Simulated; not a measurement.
# Rh4La2, r2SCAN0: a self-consistent calculation at fixed positions

Program: an electronic-structure code (development build), plane waves with its own PAW datasets. The cell is a known structure type with other elements put in, at an estimated volume. It was generated, and needn't be a real material.

## Input

Lengths are in Å, energies in eV and positions fractional. Keys for the starting density, mixing and convergence are left out.

```yaml
crystal:
  lattice:
    - [0.0, 3.9007, 3.9007]
    - [3.9007, 0.0, 3.9007]
    - [3.9007, 3.9007, 0.0]
  atoms:
    - { symbol: Rh, position: [0.625, 0.625, 0.625] }
    - { symbol: Rh, position: [0.125, 0.625, 0.625] }
    - { symbol: Rh, position: [0.625, 0.625, 0.125] }
    - { symbol: Rh, position: [0.625, 0.125, 0.625] }
    - { symbol: La, position: [0.0, 0.0, 0.0] }
    - { symbol: La, position: [0.25, 0.25, 0.25] }
kpoints:
  mp_grid: { grid: [2, 2, 2], shift: [0, 0, 0] }
magnetization:
  spin_polarized: false
scf:
  occupations: { method: cold, width: 0.2217 }
hamiltonian:
  pseudopotentials: { kind: paw }
  xc: r2scan0
basis:
  ecutwfc: 500
```

## Result

The hybrid ran on the mesh above. Its free energy and density were then corrected to a 4×4×4 mesh, by adding the change that an r2SCAN run showed between the two meshes.

- Free energy: -38188.2273 eV per cell, -6364.7045 eV per atom (its zero depends on the PAW datasets)
- Valence electrons: 90
- k-points at the start of the run: 3
- Spin: not polarised

Electrons near each atom are the smooth valence density's integral over a sphere (radii in Å: Rh 1.40, La 1.40). The spheres may overlap, only waves up to 11 Å⁻¹ are summed, and the values aren't ionic charges.

| Atom | Electrons |
|---|---|
| Rh 1 | 16.30 |
| Rh 2 | 16.30 |
| Rh 3 | 16.30 |
| Rh 4 | 16.30 |
| La 5 | 8.21 |
| La 6 | 8.21 |

Long-wave Fourier components of the smooth valence density, as its integral over the cell times exp(-iG·r), in electrons:

| h k l | d, Å | Re | Im |
|---|---|---|---|
| 0 0 1 | 4.504 | -12.9 | 12.9 |
| 0 1 0 | 4.504 | -12.9 | 12.9 |
| 1 0 0 | 4.504 | -12.9 | 12.9 |
| 1 1 1 | 4.504 | -12.9 | -12.9 |
| 0 1 -1 | 2.758 | 6.60 | 0.00 |
| 1 0 -1 | 2.758 | 6.60 | 0.00 |
| 1 1 2 | 2.758 | 6.60 | 0.00 |
| 1 2 1 | 2.758 | 6.60 | 0.00 |
| 1 -1 0 | 2.758 | 6.60 | 0.00 |
| 2 1 1 | 2.758 | 6.60 | 0.00 |
| 0 1 2 | 2.352 | 14.2 | 14.2 |
| 0 2 1 | 2.352 | 14.2 | 14.2 |
| 1 0 2 | 2.352 | 14.2 | 14.2 |
| 1 1 -1 | 2.352 | 14.2 | -14.2 |

This state isn't known to be the ground state.
